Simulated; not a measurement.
# Cd6P2Cl6, a composed functional: a self-consistent calculation at fixed positions

Program: an electronic-structure code (development build), plane waves with its own PAW datasets. The cell is disordered. It was generated, and needn't be a real material.

## Input

Lengths are in Å, energies in eV and positions fractional. Keys for the starting density, mixing and convergence are left out.

```yaml
crystal:
  lattice:
    - [7.639116, -0.285655, 0.016689]
    - [0.405672, 6.806399, 0.314686]
    - [-0.218232, -1.46358, 7.601528]
  atoms:
    - { symbol: Cd, position: [0.427522, 0.581812, 0.967803] }
    - { symbol: Cd, position: [0.103838, 0.518508, 0.658845] }
    - { symbol: Cd, position: [0.299126, 0.94623, 0.625526] }
    - { symbol: Cd, position: [0.795136, 0.946565, 0.015346] }
    - { symbol: Cd, position: [0.79839, 0.319972, 0.359853] }
    - { symbol: Cd, position: [0.88265, 0.810124, 0.406611] }
    - { symbol: P, position: [0.417042, 0.131533, 0.001258] }
    - { symbol: P, position: [0.818727, 0.436226, 0.982007] }
    - { symbol: Cl, position: [0.70847, 0.634568, 0.698981] }
    - { symbol: Cl, position: [0.525493, 0.989372, 0.311071] }
    - { symbol: Cl, position: [0.588387, 0.254305, 0.687637] }
    - { symbol: Cl, position: [0.936826, 0.135753, 0.716764] }
    - { symbol: Cl, position: [0.259914, 0.282991, 0.322578] }
    - { symbol: Cl, position: [0.191572, 0.891566, 0.183483] }
kpoints:
  mp_grid: { grid: [3, 3, 3], shift: [0.0, 0.5, 0.0] }
magnetization:
  spin_polarized: false
scf:
  occupations: { method: fermi_dirac }
  lower_state_search: "off"
hamiltonian:
  pseudopotentials: { kind: paw }
  xc: { exchange: { b88: 0.75, rpbe: 0.25 }, correlation: lyp }
basis:
  ecutwfc: 420
```

## Result

- Free energy: -57630.6771 eV per cell, -4116.4769 eV per atom (its zero depends on the PAW datasets)
- Energy extrapolated to zero smearing: -57630.5607 eV per cell
- Valence electrons: 172
- k-points at the start of the run: 14
- Spin: not polarised

Electrons near each atom are the smooth valence density's integral over a sphere (radii in Å: Cd 1.40, P 1.39, Cl 1.28). The spheres may overlap, only waves up to 11 Å⁻¹ are summed, and the values aren't ionic charges.

| Atom | Electrons |
|---|---|
| Cd 1 | 18.46 |
| Cd 2 | 18.51 |
| Cd 3 | 18.45 |
| Cd 4 | 18.46 |
| Cd 5 | 18.49 |
| Cd 6 | 18.47 |
| P 7 | 3.80 |
| P 8 | 3.83 |
| Cl 9 | 6.15 |
| Cl 10 | 6.14 |
| Cl 11 | 6.15 |
| Cl 12 | 6.14 |
| Cl 13 | 6.13 |
| Cl 14 | 6.11 |

Long-wave Fourier components of the smooth valence density, as its integral over the cell times exp(-iG·r), in electrons:

| h k l | d, Å | Re | Im |
|---|---|---|---|
| 0 0 1 | 7.662 | -13.6 | 7.20 |
| 1 0 0 | 7.642 | 9.45 | 13.2 |
| 0 1 0 | 6.752 | 7.73 | 11.0 |
| 0 1 -1 | 5.473 | 4.48 | 20.9 |
| 1 0 -1 | 5.454 | -48.6 | 8.20 |
| 1 0 1 | 5.368 | -2.13 | 0.55 |
| 1 1 0 | 5.110 | 6.41 | 9.82 |
| 1 -1 0 | 5.011 | -7.88 | 2.44 |
| 0 1 1 | 4.737 | -7.25 | -6.31 |
| 1 1 -1 | 4.508 | 14.4 | 13.7 |
| 1 -1 1 | 4.393 | 20.5 | 23.3 |
| 1 1 1 | 4.034 | 24.8 | 8.04 |
| 1 -1 -1 | 4.019 | 31.0 | 39.6 |
| 0 0 2 | 3.831 | 10.3 | -0.98 |

This state isn't known to be the ground state.
